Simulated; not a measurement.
# Mg2Sb2Sr, r2SCAN: a self-consistent calculation at fixed positions

Program: an electronic-structure code (development build), plane waves with its own PAW datasets. The cell is strained, with displaced atoms. It was generated, and needn't be a real material.

## Input

Lengths are in Å, energies in eV and positions fractional. Keys for the starting density, mixing and convergence are left out.

```yaml
crystal:
  lattice:
    - [4.606789, 0.020976, 0.175484]
    - [-2.285229, 3.814386, -0.058156]
    - [0.29235, 0.056915, 8.029177]
  atoms:
    - { symbol: Mg, position: [0.309754, 0.638335, 0.61793] }
    - { symbol: Mg, position: [0.686948, 0.328372, 0.386539] }
    - { symbol: Sb, position: [0.305709, 0.67144, 0.271816] }
    - { symbol: Sb, position: [0.640497, 0.326249, 0.753794] }
    - { symbol: Sr, position: [0.017766, 0.027901, 0.018155] }
kpoints:
  mp_grid: { grid: [5, 5, 3], shift: [0.5, 0.5, 0.5] }
magnetization:
  spin_polarized: false
scf:
  occupations: { method: fermi_dirac, width: 0.0399 }
  lower_state_search: "off"
hamiltonian:
  pseudopotentials: { kind: paw }
  xc: r2scan
basis:
  ecutwfc: 500
```

## Result

- Free energy: -20410.2956 eV per cell, -4082.0591 eV per atom (its zero depends on the PAW datasets)
- Energy extrapolated to zero smearing: -20410.2956 eV per cell
- Valence electrons: 60
- k-points at the start of the run: 38
- Spin: not polarised

Electrons near each atom are the smooth valence density's integral over a sphere (radii in Å: Mg 1.40, Sb 1.40, Sr 1.40). The spheres may overlap, only waves up to 11 Å⁻¹ are summed, and the values aren't ionic charges.

| Atom | Electrons |
|---|---|
| Mg 1 | 8.95 |
| Mg 2 | 9.02 |
| Sb 3 | 13.41 |
| Sb 4 | 13.33 |
| Sr 5 | 8.02 |

Long-wave Fourier components of the smooth valence density, as the integral over the cell of the density times exp(-iG·r), in electrons:

| h k l | d, Å | Re | Im |
|---|---|---|---|
| 0 0 1 | 8.012 | -6.88 | -0.62 |
| 0 0 2 | 4.006 | -13.9 | 2.07 |
| 1 0 0 | 3.955 | -10.6 | -2.60 |
| 1 -1 0 | 3.926 | -14.2 | -0.68 |
| 0 1 0 | 3.825 | -12.9 | -1.99 |
| 1 0 1 | 3.651 | 1.79 | -2.87 |
| 1 -1 1 | 3.606 | 21.5 | 1.43 |
| 0 1 1 | 3.471 | 21.4 | -3.04 |
| 1 0 -1 | 3.450 | 17.6 | 4.31 |
| 1 -1 -1 | 3.450 | 3.97 | -4.11 |
| 0 1 -1 | 3.432 | 2.75 | -0.12 |
| 1 0 2 | 2.921 | 1.07 | -1.16 |
| 1 -1 2 | 2.886 | 22.4 | -2.06 |
| 0 1 2 | 2.786 | 20.2 | -1.80 |

This state isn't known to be the ground state.
